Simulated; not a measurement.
# CaO8Cu3NiSr2Mo, r2SCAN: a self-consistent calculation at fixed positions

Program: an electronic-structure code (development build), plane waves with its own PAW datasets. The cell is a stack of two films. It was generated, and needn't be a real material.

## Input

Lengths are in Å, energies in eV and positions fractional. Keys for the starting density, mixing and convergence are left out.

```yaml
crystal:
  lattice:
    - [5.10283, -0.007243, -0.007707]
    - [0.007367, -5.191352, -0.00446]
    - [-0.013124, 0.007468, 8.679596]
  atoms:
    - { symbol: Ca, position: [0.102692, 0.895317, 0.074482] }
    - { symbol: O, position: [0.613294, 0.582045, 0.213891] }
    - { symbol: O, position: [0.119029, 0.208149, 0.348369] }
    - { symbol: Cu, position: [0.600878, 0.405666, 0.069624], spin: 1.0 }
    - { symbol: Cu, position: [0.85749, 0.399042, 0.270708], spin: 1.0 }
    - { symbol: Cu, position: [0.356457, 0.409131, 0.285932], spin: 1.0 }
    - { symbol: O, position: [0.266605, 0.711103, 0.595874] }
    - { symbol: O, position: [0.765258, 0.721114, 0.598205] }
    - { symbol: O, position: [0.779964, 0.203033, 0.59801] }
    - { symbol: O, position: [0.264005, 0.204565, 0.595292] }
    - { symbol: O, position: [0.53255, 0.448457, 0.841931] }
    - { symbol: O, position: [0.01538, 0.946532, 0.841878] }
    - { symbol: Ni, position: [0.027924, 0.952615, 0.587325], spin: 2.0 }
    - { symbol: Sr, position: [0.524905, 0.950687, 0.848474] }
    - { symbol: Sr, position: [0.008628, 0.456037, 0.845597] }
    - { symbol: Mo, position: [0.509873, 0.462298, 0.598546], spin: 2.0 }
kpoints:
  mp_grid: { grid: [4, 4, 2], shift: [0.5, 0.5, 0.0] }
magnetization:
  spin_polarized: true
scf:
  occupations: { method: fermi_dirac }
hamiltonian:
  pseudopotentials: { kind: paw }
  xc: r2scan
basis:
  ecutwfc: 500
```

## Result

- Free energy: -44185.5603 eV per cell, -2761.5975 eV per atom (its zero depends on the PAW datasets)
- Energy extrapolated to zero smearing: -44185.5178 eV per cell
- Valence electrons: 167
- k-points at the start of the run: 16
- Spin: collinear
- Total spin moment of the cell: about -0.1 μB

Electrons near each atom are the smooth valence density's integral over a sphere (radii in Å: Ca 1.40, O 0.95, Cu 1.40, Ni 1.38, Sr 1.40, Mo 1.40). The spheres may overlap, only waves up to 11 Å⁻¹ are summed, and the values aren't ionic charges. The spin moments are the program's own, from other spheres that don't overlap.

| Atom | Electrons | Spin moment, μB |
|---|---|---|
| Ca 1 | 8.60 | 0.00 |
| O 2 | 6.18 | -0.01 |
| O 3 | 5.74 | 0.00 |
| Cu 4 | 20.26 | 0.00 |
| Cu 5 | 20.02 | 0.00 |
| Cu 6 | 20.04 | 0.00 |
| O 7 | 5.86 | 0.01 |
| O 8 | 5.79 | -0.01 |
| O 9 | 5.75 | 0.02 |
| O 10 | 5.80 | -0.02 |
| O 11 | 5.73 | 0.00 |
| O 12 | 5.72 | 0.00 |
| Ni 13 | 19.14 | -0.01 |
| Sr 14 | 8.10 | 0.00 |
| Sr 15 | 8.12 | 0.00 |
| Mo 16 | 13.77 | 0.00 |

Long-wave Fourier components of the smooth valence density, as its integral over the cell times exp(-iG·r), in electrons:

| h k l | d, Å | Re | Im |
|---|---|---|---|
| 0 0 1 | 8.680 | -11.8 | -4.12 |
| 0 1 0 | 5.191 | -34.0 | -24.4 |
| 1 0 0 | 5.103 | -1.99 | 4.48 |
| 0 1 -1 | 4.459 | 13.9 | -35.4 |
| 0 1 1 | 4.452 | -33.0 | 36.1 |
| 1 0 -1 | 4.405 | -16.9 | 5.60 |
| 1 0 1 | 4.393 | -11.6 | 17.9 |
| 0 0 2 | 4.340 | -13.6 | -25.2 |
| 1 1 0 | 3.644 | 44.2 | -6.83 |
| 1 -1 0 | 3.634 | 35.9 | -26.9 |
| 1 1 -1 | 3.364 | 11.3 | -5.07 |
| 1 1 1 | 3.356 | -8.44 | -1.18 |
| 1 -1 -1 | 3.353 | -12.9 | -14.4 |
| 1 -1 1 | 3.351 | -16.5 | -13.4 |

This state isn't known to be the ground state.
